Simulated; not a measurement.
# LuBi2F4Br, PBE: a self-consistent calculation at fixed positions

Program: an electronic-structure code (development build), plane waves with its own PAW datasets. The cell is a known structure type with other elements put in, then strained and with its atoms displaced. It was generated, and needn't be a real material.

## Input

Lengths are in Å, energies in eV and positions fractional. Keys for the starting density, mixing and convergence are left out.

```yaml
crystal:
  lattice:
    - [3.939485, 0.023292, 0.015171]
    - [0.023292, 3.962495, 0.022385]
    - [0.036023, 0.053154, 9.463344]
  atoms:
    - { symbol: Lu, position: [0.989794, 0.008802, 0.010871] }
    - { symbol: Bi, position: [0.464141, 0.485093, 0.741475] }
    - { symbol: Bi, position: [0.47495, 0.496405, 0.254142] }
    - { symbol: F, position: [0.541114, 0.005242, 0.851062] }
    - { symbol: F, position: [0.99715, 0.448209, 0.858841] }
    - { symbol: F, position: [0.531294, 0.056712, 0.140255] }
    - { symbol: F, position: [0.006873, 0.498637, 0.159643] }
    - { symbol: Br, position: [0.017612, 0.00354, 0.481812] }
kpoints:
  mp_grid: { grid: [5, 5, 2], shift: [0.0, 0.5, 0.5] }
magnetization:
  spin_polarized: false
scf:
  occupations: { method: fermi_dirac, width: 0.0593 }
  lower_state_search: "off"
hamiltonian:
  pseudopotentials: { kind: paw }
  xc: pbe
basis:
  ecutwfc: 420
```

## Result

- Free energy: -45541.0792 eV per cell, -5692.6349 eV per atom (its zero depends on the PAW datasets)
- Energy extrapolated to zero smearing: -45541.0559 eV per cell
- Valence electrons: 90
- k-points at the start of the run: 25
- Spin: not polarised

Electrons near each atom are the smooth valence density's integral over a sphere (radii in Å: Lu 1.40, Bi 1.40, F 0.96, Br 1.40). The spheres may overlap, only waves up to 11 Å⁻¹ are summed, and the values aren't ionic charges.

| Atom | Electrons |
|---|---|
| Lu 1 | 22.80 |
| Bi 2 | 12.80 |
| Bi 3 | 12.96 |
| F 4 | 6.76 |
| F 5 | 6.77 |
| F 6 | 6.81 |
| F 7 | 6.81 |
| Br 8 | 5.97 |

Long-wave Fourier components of the smooth valence density, as its integral over the cell times exp(-iG·r), in electrons:

| h k l | d, Å | Re | Im |
|---|---|---|---|
| 0 0 1 | 9.463 | 32.4 | -2.57 |
| 0 0 2 | 4.731 | -3.49 | -2.00 |
| 0 1 0 | 3.962 | 3.59 | -6.53 |
| 1 0 0 | 3.939 | 4.19 | -0.40 |
| 0 1 1 | 3.669 | 16.5 | -4.01 |
| 1 0 1 | 3.647 | 15.4 | 1.32 |
| 0 1 -1 | 3.640 | 15.3 | -2.85 |
| 1 0 -1 | 3.627 | 15.3 | 5.38 |
| 0 0 3 | 3.154 | -4.06 | -3.63 |
| 0 1 2 | 3.054 | 36.4 | -0.47 |
| 1 0 2 | 3.039 | 34.1 | 2.58 |
| 0 1 -2 | 3.021 | 36.4 | 1.83 |
| 1 0 -2 | 3.016 | 34.9 | 3.87 |
| 1 1 0 | 2.810 | 13.6 | 6.02 |

This state isn't known to be the ground state.
